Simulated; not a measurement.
# O2NaCu, ωPBEh: a self-consistent calculation at fixed positions

Program: an electronic-structure code (development build), plane waves with its own PAW datasets. The cell is strained, with displaced atoms. It was generated, and needn't be a real material.

## Input

Lengths are in Å, energies in eV and positions fractional. Keys for the starting density, mixing and convergence are left out.

```yaml
crystal:
  lattice:
    - [2.73954, 0.004518, 0.002119]
    - [1.378036, 5.2592, 0.015426]
    - [1.370689, -0.022683, 3.187112]
  atoms:
    - { symbol: O, position: [0.4567, 0.249954, 0.905123] }
    - { symbol: O, position: [0.600039, 0.746875, 0.068401] }
    - { symbol: Na, position: [0.986236, 0.497463, 0.54049] }
    - { symbol: Cu, position: [0.011052, 0.023007, 0.978338], spin: 1.0 }
kpoints:
  mp_grid: { grid: [5, 2, 3], shift: [0, 0, 0] }
magnetization:
  spin_polarized: true
scf:
  occupations: { method: fermi_dirac }
hamiltonian:
  pseudopotentials: { kind: paw }
  xc: wpbeh
basis:
  ecutwfc: 420
```

## Result

The hybrid ran on the mesh above. Its free energy and density were then corrected to a 7×4×6 mesh, by adding the change that a PBE run showed between the two meshes.

- Free energy: -9244.5609 eV per cell, -2311.1402 eV per atom (its zero depends on the PAW datasets)
- Valence electrons: 40
- k-points at the start of the run: 16
- Spin: collinear, with every site's spin moment under 0.01 μB

Electrons near each atom are the smooth valence density's integral over a sphere (radii in Å: O 0.95, Na 1.40, Cu 1.40). The spheres may overlap, only waves up to 11 Å⁻¹ are summed, and the values aren't ionic charges.

| Atom | Electrons |
|---|---|
| O 1 | 5.70 |
| O 2 | 5.56 |
| Na 3 | 8.62 |
| Cu 4 | 19.28 |

Long-wave Fourier components of the smooth valence density, as its integral over the cell times exp(-iG·r), in electrons:

| h k l | d, Å | Re | Im |
|---|---|---|---|
| 0 1 0 | 5.257 | 8.81 | -2.55 |
| 0 0 1 | 3.186 | 16.0 | 4.41 |
| 0 1 -1 | 2.731 | 15.2 | -1.80 |
| 0 1 1 | 2.719 | 23.9 | -1.29 |
| 0 2 0 | 2.628 | 11.0 | -3.81 |
| 1 1 0 | 2.450 | 3.44 | -2.80 |
| 1 1 1 | 2.449 | 12.8 | -1.37 |
| 1 0 1 | 2.448 | 2.61 | 2.26 |
| 1 0 0 | 2.444 | 12.3 | 0.82 |
| 1 2 0 | 2.049 | 21.9 | -4.33 |
| 1 2 1 | 2.046 | 9.54 | -2.07 |
| 1 -1 1 | 2.044 | 21.8 | 0.89 |
| 1 -1 0 | 2.039 | 8.79 | -0.07 |
| 0 2 -1 | 2.033 | 0.06 | -5.94 |

This state isn't known to be the ground state.
